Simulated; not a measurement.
# MgTlS2, PBE: a self-consistent calculation at fixed positions

Program: an electronic-structure code (development build), plane waves with its own PAW datasets. The cell is a known structure type with other elements put in, then strained and with its atoms displaced. It was generated, and needn't be a real material.

## Input

Lengths are in Å, energies in eV and positions fractional. Keys for the starting density, mixing and convergence are left out.

```yaml
crystal:
  lattice:
    - [1.808915, 3.288697, 0.097904]
    - [-1.530072, 3.127707, 0.058042]
    - [0.074474, 0.168215, 6.509455]
  atoms:
    - { symbol: Mg, position: [0.998675, 0.038765, 0.995116] }
    - { symbol: Tl, position: [0.987628, 0.030302, 0.503797] }
    - { symbol: S, position: [0.28147, 0.396835, 0.23799] }
    - { symbol: S, position: [0.673247, 0.670706, 0.723573] }
kpoints:
  mp_grid: { grid: [6, 6, 3], shift: [0.0, 0.5, 0.5] }
magnetization:
  spin_polarized: false
scf:
  occupations: { method: fermi_dirac }
  lower_state_search: "off"
hamiltonian:
  pseudopotentials: { kind: paw }
  xc: pbe
basis:
  ecutwfc: 420
```

## Result

- Free energy: -15172.4244 eV per cell, -3793.1061 eV per atom (its zero depends on the PAW datasets)
- Energy extrapolated to zero smearing: -15172.4068 eV per cell
- Valence electrons: 35
- k-points at the start of the run: 54
- Spin: not polarised

Electrons near each atom are the smooth valence density's integral over a sphere (radii in Å: Mg 1.40, Tl 1.40, S 1.32). The spheres may overlap, only waves up to 11 Å⁻¹ are summed, and the values aren't ionic charges.

| Atom | Electrons |
|---|---|
| Mg 1 | 9.06 |
| Tl 2 | 11.65 |
| S 3 | 5.51 |
| S 4 | 5.64 |

Long-wave Fourier components of the smooth valence density, as its integral over the cell times exp(-iG·r), in electrons:

| h k l | d, Å | Re | Im |
|---|---|---|---|
| 0 0 1 | 6.502 | -2.52 | 0.43 |
| 0 0 2 | 3.251 | 8.83 | -1.39 |
| 1 1 0 | 3.195 | 11.5 | -2.32 |
| 1 0 0 | 3.068 | 12.4 | 0.34 |
| 1 1 1 | 2.924 | 4.74 | -0.28 |
| 0 1 0 | 2.848 | 10.0 | -2.23 |
| 1 0 1 | 2.821 | -3.86 | -1.26 |
| 1 1 -1 | 2.814 | -3.77 | -0.46 |
| 1 0 -1 | 2.731 | 4.84 | -0.69 |
| 0 1 1 | 2.613 | -2.18 | 0.09 |
| 0 1 -1 | 2.604 | 3.51 | -1.83 |
| 1 1 2 | 2.336 | 12.4 | -1.67 |
| 1 0 2 | 2.279 | 12.1 | 0.96 |
| 1 1 -2 | 2.225 | 11.9 | -2.51 |

This state isn't known to be the ground state.
